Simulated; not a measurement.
# LiSnBi, r2SCAN: a self-consistent calculation at fixed positions

Program: an electronic-structure code (development build), plane waves with its own PAW datasets. The cell is a known structure type with other elements put in, then strained and with its atoms displaced. It was generated, and needn't be a real material.

## Input

Lengths are in Å, energies in eV and positions fractional. Keys for the starting density, mixing and convergence are left out.

```yaml
crystal:
  lattice:
    - [0.001247, 3.385497, 3.479805]
    - [3.463586, 0.060147, 3.420905]
    - [3.623139, 3.48615, -0.099406]
  atoms:
    - { symbol: Li, position: [0.437931, 0.534313, 0.530876] }
    - { symbol: Sn, position: [0.050854, 0.935727, 0.055724] }
    - { symbol: Bi, position: [0.280465, 0.32502, 0.156753] }
kpoints:
  mp_grid: { grid: [5, 5, 4], shift: [0.0, 0.0, 0.5] }
magnetization:
  spin_polarized: false
scf:
  occupations: { method: gaussian, width: 0.2473 }
  lower_state_search: "off"
hamiltonian:
  pseudopotentials: { kind: paw }
  xc: r2scan
basis:
  ecutwfc: 500
```

## Result

- Free energy: -18653.4105 eV per cell, -6217.8035 eV per atom (its zero depends on the PAW datasets)
- Energy extrapolated to zero smearing: -18653.3860 eV per cell
- Valence electrons: 32
- k-points at the start of the run: 50
- Spin: not polarised

Electrons near each atom are the smooth valence density's integral over a sphere (radii in Å: Li 1.40, Sn 1.40, Bi 1.40). The spheres may overlap, only waves up to 11 Å⁻¹ are summed, and the values aren't ionic charges.

| Atom | Electrons |
|---|---|
| Li 1 | 2.58 |
| Sn 2 | 12.40 |
| Bi 3 | 13.12 |

Long-wave Fourier components of the smooth valence density, as its integral over the cell times exp(-iG·r), in electrons:

| h k l | d, Å | Re | Im |
|---|---|---|---|
| 0 0 1 | 4.157 | 13.3 | -11.8 |
| 1 1 1 | 4.005 | 8.39 | 7.60 |
| 1 0 0 | 3.999 | 5.65 | -14.0 |
| 0 1 0 | 3.914 | 2.49 | -4.64 |
| 0 1 1 | 3.537 | 1.81 | -1.38 |
| 1 1 0 | 3.497 | 3.81 | 6.76 |
| 1 0 1 | 3.403 | 0.65 | -8.61 |
| 1 0 -1 | 2.544 | 12.9 | -3.36 |
| 1 1 2 | 2.511 | 12.7 | -1.24 |
| 0 1 -1 | 2.451 | 9.44 | -0.78 |
| 1 2 1 | 2.433 | 13.3 | -2.63 |
| 2 1 1 | 2.427 | 12.9 | -4.65 |
| 1 -1 0 | 2.398 | 11.9 | -1.71 |
| 0 1 2 | 2.181 | 1.09 | 2.98 |

This state isn't known to be the ground state.
